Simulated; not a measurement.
# TbCu, PBE0: a self-consistent calculation at fixed positions

Program: an electronic-structure code (development build), plane waves with its own PAW datasets. The cell is a known structure type with other elements put in, at an estimated volume. It was generated, and needn't be a real material.

## Input

Lengths are in Å, energies in eV and positions fractional. Keys for the starting density, mixing and convergence are left out.

```yaml
crystal:
  lattice:
    - [3.415638, 0.0, 0.0]
    - [0.0, 3.415638, 0.0]
    - [0.0, 0.0, 3.415638]
  atoms:
    - { symbol: Tb, position: [0.5, 0.5, 0.5] }
    - { symbol: Cu, position: [0.0, 0.0, 0.0] }
kpoints:
  mp_grid: { grid: [3, 3, 3], shift: [0, 0, 0] }
magnetization:
  spin_polarized: false
scf:
  occupations: { method: fermi_dirac, width: 0.081 }
hamiltonian:
  pseudopotentials: { kind: paw }
  xc: pbe0
basis:
  ecutwfc: 420
```

## Result

The hybrid ran on the mesh above. Its free energy and density were then corrected to a 5×5×5 mesh, by adding the change that a PBE run showed between the two meshes.

- Free energy: -16561.2130 eV per cell, -8280.6065 eV per atom (its zero depends on the PAW datasets)
- Valence electrons: 38
- Spin: not polarised

Electrons near each atom are the smooth valence density's integral over a sphere (radii in Å: Tb 1.40, Cu 1.40). The spheres may overlap, only waves up to 11 Å⁻¹ are summed, and the values aren't ionic charges.

| Atom | Electrons |
|---|---|
| Tb 1 | 16.73 |
| Cu 2 | 18.58 |

Long-wave Fourier components of the smooth valence density, as its integral over the cell times exp(-iG·r), in electrons:

| h k l | d, Å | Re | Im |
|---|---|---|---|
| 0 0 1 | 3.416 | 2.86 | 0.00 |
| 0 1 0 | 3.416 | 2.86 | 0.00 |
| 1 0 0 | 3.416 | 2.86 | 0.00 |
| 0 1 1 | 2.415 | 22.5 | 0.00 |
| 0 1 -1 | 2.415 | 22.5 | 0.00 |
| 1 0 1 | 2.415 | 22.5 | 0.00 |
| 1 0 -1 | 2.415 | 22.5 | 0.00 |
| 1 1 0 | 2.415 | 22.5 | 0.00 |
| 1 -1 0 | 2.415 | 22.5 | 0.00 |
| 1 1 1 | 1.972 | 3.67 | 0.00 |
| 1 1 -1 | 1.972 | 3.67 | 0.00 |
| 1 -1 1 | 1.972 | 3.67 | 0.00 |
| 1 -1 -1 | 1.972 | 3.67 | 0.00 |
| 0 0 2 | 1.708 | 15.8 | 0.00 |

A later search on this cell and these settings reached a lower state, so the state above isn't the ground state.
